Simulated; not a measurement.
# Sm2Sn6, PBE: a self-consistent calculation at fixed positions

Program: an electronic-structure code (development build), plane waves with its own PAW datasets. The cell matches entry 1541118 of the Crystallography Open Database, at 1.012 times its volume per atom.

## Input

Lengths are in Å, energies in eV and positions fractional. Keys for the starting density, mixing and convergence are left out.

```yaml
crystal:
  lattice:
    - [4.69646021, 4.69646021, 0.0]
    - [4.69646021, -4.69646021, 0.0]
    - [0.0, 0.0, 4.69646021]
  atoms:
    - { symbol: Sm, position: [0.0, 0.0, 0.0] }
    - { symbol: Sm, position: [0.5, 0.5, 0.0] }
    - { symbol: Sn, position: [0.25, 0.75, 0.5] }
    - { symbol: Sn, position: [0.75, 0.25, 0.5] }
    - { symbol: Sn, position: [0.25, 0.25, 0.5] }
    - { symbol: Sn, position: [0.75, 0.75, 0.5] }
    - { symbol: Sn, position: [0.0, 0.5, 0.0] }
    - { symbol: Sn, position: [0.5, 0.0, 0.0] }
kpoints:
  mp_grid: { grid: [3, 3, 4], shift: [0.5, 0.5, 0.0] }
magnetization:
  spin_polarized: true
scf:
  occupations: { method: fermi_dirac, width: 0.141 }
hamiltonian:
  pseudopotentials: { kind: paw }
  xc: pbe
basis:
  ecutwfc: 420
```

## Result

- Free energy: -52638.6400 eV per cell, -6579.8300 eV per atom (its zero depends on the PAW datasets)
- Energy extrapolated to zero smearing: -52638.1673 eV per cell
- Valence electrons: 116
- k-points at the start of the run: 19 (the crystal's symmetry wasn't imposed)
- Spin: collinear
- Total spin moment of the cell: about 0.0 μB

Electrons near each atom are the smooth valence density's integral over a sphere (radii in Å: Sm 1.40, Sn 1.40). The spheres may overlap, only waves up to 11 Å⁻¹ are summed, and the values aren't ionic charges. The spin moments are the program's own, from other spheres that don't overlap.

| Atom | Electrons | Spin moment, μB |
|---|---|---|
| Sm 1 | 13.82 | -5.67 |
| Sm 2 | 13.82 | 5.67 |
| Sn 3 | 12.23 | 0.00 |
| Sn 4 | 12.23 | 0.00 |
| Sn 5 | 12.23 | 0.00 |
| Sn 6 | 12.23 | 0.00 |
| Sn 7 | 12.23 | 0.00 |
| Sn 8 | 12.23 | 0.00 |

Long-wave Fourier components of the smooth valence density, as its integral over the cell times exp(-iG·r), in electrons:

| h k l | d, Å | Re | Im |
|---|---|---|---|
| 0 0 1 | 4.697 | 2.31 | 0.00 |
| 1 1 0 | 4.697 | 2.32 | 0.00 |
| 1 -1 0 | 4.697 | 2.32 | 0.00 |
| 0 2 0 | 3.321 | 1.35 | 0.00 |
| 1 1 1 | 3.321 | 1.33 | 0.00 |
| 1 1 -1 | 3.321 | 1.33 | 0.00 |
| 1 -1 1 | 3.321 | 1.33 | 0.00 |
| 1 -1 -1 | 3.321 | 1.33 | 0.00 |
| 2 0 0 | 3.321 | 1.35 | 0.00 |
| 0 2 1 | 2.712 | 60.1 | 0.00 |
| 0 2 -1 | 2.712 | 60.1 | 0.00 |
| 2 0 1 | 2.712 | 60.1 | 0.00 |
| 2 0 -1 | 2.712 | 60.1 | 0.00 |
| 0 0 2 | 2.348 | 51.2 | 0.00 |

This state isn't known to be the ground state. An open f shell has many self-consistent states, and a run often ends in a higher one.
